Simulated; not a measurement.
# SbCo2Hf3O5, a composed functional: a self-consistent calculation at fixed positions

Program: an electronic-structure code (development build), plane waves with its own PAW datasets. The cell is a crystal's, with a point defect. It was generated, and needn't be a real material.

## Input

Lengths are in Å, energies in eV and positions fractional. Keys for the starting density, mixing and convergence are left out.

```yaml
crystal:
  lattice:
    - [2.749751, 4.747642, -0.031164]
    - [2.716275, -4.728296, -0.011509]
    - [1.873224, 0.017132, -5.185309]
  atoms:
    - { symbol: Sb, position: [0.04427, 0.054421, 0.946925] }
    - { symbol: Co, position: [0.293479, 0.684918, 0.995289] }
    - { symbol: Co, position: [0.660962, 0.333045, 0.010794] }
    - { symbol: Hf, position: [0.141084, 0.839579, 0.462455] }
    - { symbol: Hf, position: [0.825347, 0.136487, 0.515694] }
    - { symbol: Hf, position: [0.484876, 0.517618, 0.503909] }
    - { symbol: O, position: [0.263307, 0.269821, 0.221441] }
    - { symbol: O, position: [0.385449, 0.072588, 0.723406] }
    - { symbol: O, position: [0.927012, 0.555726, 0.248959] }
    - { symbol: O, position: [0.585281, 0.927698, 0.230235] }
    - { symbol: O, position: [0.040176, 0.373912, 0.757637] }
kpoints:
  mp_grid: { grid: [4, 4, 4], shift: [0.0, 0.0, 0.0] }
magnetization:
  spin_polarized: false
scf:
  occupations: { method: fermi_dirac }
  lower_state_search: "off"
hamiltonian:
  pseudopotentials: { kind: paw }
  xc: { exchange: r2scan, correlation: pbesol }
basis:
  ecutwfc: 500
```

## Result

- Free energy: -66861.8185 eV per cell, -6078.3471 eV per atom (its zero depends on the PAW datasets)
- Energy extrapolated to zero smearing: -66861.6369 eV per cell
- Valence electrons: 157
- k-points at the start of the run: 36
- Spin: not polarised

Electrons near each atom are the smooth valence density's integral over a sphere (radii in Å: Sb 1.40, Co 1.39, Hf 1.40, O 0.95). The spheres may overlap, only waves up to 11 Å⁻¹ are summed, and the values aren't ionic charges.

| Atom | Electrons |
|---|---|
| Sb 1 | 13.70 |
| Co 2 | 16.68 |
| Co 3 | 16.53 |
| Hf 4 | 24.23 |
| Hf 5 | 24.26 |
| Hf 6 | 24.19 |
| O 7 | 5.78 |
| O 8 | 5.85 |
| O 9 | 5.81 |
| O 10 | 5.76 |
| O 11 | 5.91 |

Long-wave Fourier components of the smooth valence density, as its integral over the cell times exp(-iG·r), in electrons:

| h k l | d, Å | Re | Im |
|---|---|---|---|
| 0 0 1 | 5.170 | -23.2 | -4.33 |
| 1 -1 0 | 4.738 | -6.37 | 1.46 |
| 1 0 0 | 4.519 | 2.11 | -9.11 |
| 0 1 0 | 4.499 | 2.00 | -5.61 |
| 1 0 1 | 4.082 | -1.84 | -2.93 |
| 0 1 1 | 4.056 | 2.81 | -3.11 |
| 1 -1 1 | 3.500 | -19.0 | -3.64 |
| 1 -1 -1 | 3.486 | -6.21 | -7.04 |
| 1 0 -1 | 2.978 | -4.26 | -6.53 |
| 0 1 -1 | 2.977 | -15.7 | -8.66 |
| 1 1 1 | 2.699 | -12.4 | -2.92 |
| 2 -1 0 | 2.695 | -20.4 | -7.30 |
| 1 -2 0 | 2.683 | -16.4 | 9.15 |
| 1 0 2 | 2.618 | 5.90 | 13.2 |

This state isn't known to be the ground state.
